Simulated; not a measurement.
# Hg2P2N8Li2, r2SCAN: a self-consistent calculation at fixed positions

Program: an electronic-structure code (development build), plane waves with its own PAW datasets. The cell is a known structure type with other elements put in, then strained and with its atoms displaced. It was generated, and needn't be a real material.

## Input

Lengths are in Å, energies in eV and positions fractional. Keys for the starting density, mixing and convergence are left out.

```yaml
crystal:
  lattice:
    - [4.763389, -0.023363, -0.035203]
    - [-0.023363, 4.723092, -0.083885]
    - [-0.061687, -0.146994, 8.428866]
  atoms:
    - { symbol: Hg, position: [0.495328, 0.004225, 0.160353] }
    - { symbol: Hg, position: [1.6e-05, 0.493924, 0.842859] }
    - { symbol: P, position: [0.99169, 0.498287, 0.260215] }
    - { symbol: P, position: [0.501139, 0.007702, 0.743066] }
    - { symbol: "N", position: [0.191014, 0.319739, 0.129784] }
    - { symbol: "N", position: [0.323141, 0.815911, 0.868708] }
    - { symbol: "N", position: [0.813332, 0.689418, 0.141307] }
    - { symbol: "N", position: [0.67467, 0.182464, 0.86798] }
    - { symbol: "N", position: [0.188473, 0.68149, 0.363139] }
    - { symbol: "N", position: [0.694906, 0.79774, 0.628589] }
    - { symbol: "N", position: [0.806485, 0.304205, 0.369225] }
    - { symbol: "N", position: [0.303619, 0.196116, 0.634835] }
    - { symbol: Li, position: [0.499394, 0.48908, 0.494414] }
    - { symbol: Li, position: [0.001116, 0.004309, 0.504209] }
kpoints:
  mp_grid: { grid: [4, 4, 2], shift: [0.0, 0.5, 0.0] }
magnetization:
  spin_polarized: false
scf:
  occupations: { method: fermi_dirac }
  lower_state_search: "off"
hamiltonian:
  pseudopotentials: { kind: paw }
  xc: r2scan
basis:
  ecutwfc: 500
```

## Result

- Free energy: -32652.0016 eV per cell, -2332.2858 eV per atom (its zero depends on the PAW datasets)
- Energy extrapolated to zero smearing: -32651.8467 eV per cell
- Valence electrons: 96
- k-points at the start of the run: 16
- Spin: not polarised

Electrons near each atom are the smooth valence density's integral over a sphere (radii in Å: Hg 1.40, P 1.39, N 1.02, Li 1.40). The spheres may overlap, only waves up to 11 Å⁻¹ are summed, and the values aren't ionic charges.

| Atom | Electrons |
|---|---|
| Hg 1 | 18.52 |
| Hg 2 | 18.48 |
| P 3 | 8.38 |
| P 4 | 8.15 |
| N 5 | 4.80 |
| N 6 | 4.80 |
| N 7 | 4.87 |
| N 8 | 4.97 |
| N 9 | 4.99 |
| N 10 | 4.80 |
| N 11 | 4.90 |
| N 12 | 4.89 |
| Li 13 | 3.33 |
| Li 14 | 3.27 |

Long-wave Fourier components of the smooth valence density, as its integral over the cell times exp(-iG·r), in electrons:

| h k l | d, Å | Re | Im |
|---|---|---|---|
| 0 0 1 | 8.424 | 14.2 | -0.45 |
| 1 0 0 | 4.763 | -0.41 | -0.33 |
| 0 1 0 | 4.721 | -0.47 | -1.44 |
| 0 0 2 | 4.212 | -16.9 | 0.50 |
| 0 1 -1 | 4.182 | -0.38 | 10.6 |
| 1 0 -1 | 4.173 | -0.35 | -11.8 |
| 1 0 1 | 4.120 | -0.46 | 10.4 |
| 0 1 1 | 4.058 | 0.82 | -11.3 |
| 1 -1 0 | 3.370 | -30.8 | -0.34 |
| 1 1 0 | 3.336 | -31.5 | 0.07 |
| 0 1 -2 | 3.200 | -0.67 | 23.5 |
| 1 0 -2 | 3.179 | 0.82 | -23.0 |
| 1 -1 1 | 3.145 | -19.0 | 0.73 |
| 1 1 -1 | 3.140 | -18.6 | 0.32 |

This state isn't known to be the ground state.
